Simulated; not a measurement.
# Ta2Co2As2F2, r2SCAN: a self-consistent calculation at fixed positions

Program: an electronic-structure code (development build), plane waves with its own PAW datasets. The cell is a known structure type with other elements put in, then strained and with its atoms displaced. It was generated, and needn't be a real material.

## Input

Lengths are in Å, energies in eV and positions fractional. Keys for the starting density, mixing and convergence are left out.

```yaml
crystal:
  lattice:
    - [3.668456, 0.018811, 0.03257]
    - [0.018811, 3.628032, 0.010123]
    - [0.067899, 0.021104, 7.635032]
  atoms:
    - { symbol: Ta, position: [0.249988, 0.254079, 0.145664] }
    - { symbol: Ta, position: [0.741669, 0.733432, 0.854991] }
    - { symbol: Co, position: [0.74065, 0.283099, 0.500801] }
    - { symbol: Co, position: [0.269991, 0.740152, 0.510925] }
    - { symbol: As, position: [0.24306, 0.247809, 0.66156] }
    - { symbol: As, position: [0.741812, 0.74629, 0.338717] }
    - { symbol: F, position: [0.749289, 0.248308, 0.994411] }
    - { symbol: F, position: [0.262796, 0.748284, 0.012477] }
kpoints:
  mp_grid: { grid: [5, 5, 3], shift: [0.0, 0.0, 0.0] }
magnetization:
  spin_polarized: false
scf:
  occupations: { method: fermi_dirac }
  lower_state_search: "off"
hamiltonian:
  pseudopotentials: { kind: paw }
  xc: r2scan
total_charge: -2
basis:
  ecutwfc: 500
```

## Result

- Free energy: -41459.3059 eV per cell, -5182.4132 eV per atom (its zero depends on the PAW datasets)
- Energy extrapolated to zero smearing: -41459.2060 eV per cell
- Valence electrons: 106
- k-points at the start of the run: 38
- Spin: not polarised

Electrons near each atom are the smooth valence density's integral over a sphere (radii in Å: Ta 1.40, Co 1.39, As 1.40, F 0.96). The spheres may overlap, only waves up to 11 Å⁻¹ are summed, and the values aren't ionic charges.

| Atom | Electrons |
|---|---|
| Ta 1 | 11.57 |
| Ta 2 | 11.56 |
| Co 3 | 17.93 |
| Co 4 | 17.94 |
| As 5 | 15.18 |
| As 6 | 15.11 |
| F 7 | 6.94 |
| F 8 | 6.94 |

Long-wave Fourier components of the smooth valence density, as its integral over the cell times exp(-iG·r), in electrons:

| h k l | d, Å | Re | Im |
|---|---|---|---|
| 0 0 1 | 7.634 | -19.7 | 0.90 |
| 0 0 2 | 3.817 | 25.1 | -2.53 |
| 1 0 0 | 3.668 | -3.59 | 0.08 |
| 0 1 0 | 3.628 | -4.91 | 0.22 |
| 1 0 1 | 3.329 | 8.63 | 0.38 |
| 0 1 1 | 3.284 | 9.45 | -0.47 |
| 1 0 -1 | 3.283 | -5.03 | -0.56 |
| 0 1 -1 | 3.270 | -3.34 | -0.08 |
| 1 0 2 | 2.668 | -32.6 | -0.49 |
| 0 1 2 | 2.637 | -27.5 | -0.46 |
| 0 1 -2 | 2.623 | 21.4 | 0.73 |
| 1 0 -2 | 2.622 | 27.1 | 1.10 |
| 1 1 0 | 2.593 | 3.92 | -4.74 |
| 1 -1 0 | 2.566 | -3.46 | -0.05 |

This state isn't known to be the ground state.
